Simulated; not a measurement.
# O6Ti2Co2, r2SCAN +U: a self-consistent calculation at fixed positions

Program: an electronic-structure code (development build), plane waves with its own PAW datasets. The cell matches entry 2310633 of the Crystallography Open Database, at 0.987 times its volume per atom.

## Input

Lengths are in Å, energies in eV and positions fractional. Keys for the starting density, mixing and convergence are left out.

```yaml
crystal:
  lattice:
    - [5.45976309, 0.0, 0.0]
    - [3.13159412, 4.4723748, 0.0]
    - [3.13159412, 1.63020407, 4.16468451]
  atoms:
    - { symbol: O, position: [0.558, 0.956, 0.221] }
    - { symbol: O, position: [0.221, 0.558, 0.956] }
    - { symbol: O, position: [0.956, 0.221, 0.558] }
    - { symbol: O, position: [0.442, 0.044, 0.779] }
    - { symbol: O, position: [0.779, 0.442, 0.044] }
    - { symbol: O, position: [0.044, 0.779, 0.442] }
    - { symbol: Ti, position: [0.1465, 0.1465, 0.1465] }
    - { symbol: Ti, position: [0.8535, 0.8535, 0.8535] }
    - { symbol: Co, position: [0.3549, 0.3549, 0.3549] }
    - { symbol: Co, position: [0.6451, 0.6451, 0.6451] }
kpoints:
  mp_grid: { grid: [4, 4, 4], shift: [0.5, 0.5, 0.5] }
magnetization:
  spin_polarized: false
scf:
  occupations: { method: methfessel_paxton, width: 0.2014 }
  lower_state_search: "off"
hamiltonian:
  pseudopotentials: { kind: paw }
  xc: r2scan
  hubbard:
    projectors: all-electron-ortho-atomic
    sites: [{ species: Ti, l: d, u_eff: 5.34 }]
basis:
  ecutwfc: 500
```

## Result

- Free energy: -18680.2535 eV per cell, -1868.0254 eV per atom (its zero depends on the PAW datasets)
- Energy extrapolated to zero smearing: -18680.2499 eV per cell
- Valence electrons: 94
- k-points at the start of the run: 12
- Spin: not polarised

Electrons near each atom are the smooth valence density's integral over a sphere (radii in Å: O 0.95, Ti 1.40, Co 1.39). The spheres may overlap, only waves up to 11 Å⁻¹ are summed, and the values aren't ionic charges.

| Atom | Electrons |
|---|---|
| O 1 | 5.81 |
| O 2 | 5.81 |
| O 3 | 5.81 |
| O 4 | 5.81 |
| O 5 | 5.81 |
| O 6 | 5.81 |
| Ti 7 | 12.05 |
| Ti 8 | 12.05 |
| Co 9 | 16.53 |
| Co 10 | 16.53 |

Eigenvalues of the Hubbard occupation matrices (for one spin):

- Ti 7 3d: 0.14 0.17 0.17 0.28 0.28
- Ti 8 3d: 0.14 0.17 0.17 0.28 0.28

Long-wave Fourier components of the smooth valence density, as its integral over the cell times exp(-iG·r), in electrons:

| h k l | d, Å | Re | Im |
|---|---|---|---|
| 1 1 1 | 4.619 | 6.78 | 0.00 |
| 0 0 1 | 4.165 | -4.68 | 0.00 |
| 0 1 0 | 4.165 | -4.68 | 0.00 |
| 1 0 0 | 4.165 | -4.68 | 0.00 |
| 0 1 1 | 3.694 | -14.9 | 0.00 |
| 1 0 1 | 3.694 | -14.9 | 0.00 |
| 1 1 0 | 3.694 | -14.9 | 0.00 |
| 1 2 1 | 2.714 | -29.2 | 0.00 |
| 1 1 2 | 2.714 | -29.2 | 0.00 |
| 2 1 1 | 2.714 | -29.2 | 0.00 |
| 0 1 -1 | 2.521 | 23.7 | 0.00 |
| 1 0 -1 | 2.521 | 23.7 | 0.00 |
| 1 -1 0 | 2.521 | 23.7 | 0.00 |
| 1 2 2 | 2.340 | 1.04 | 0.00 |

This state isn't known to be the ground state.
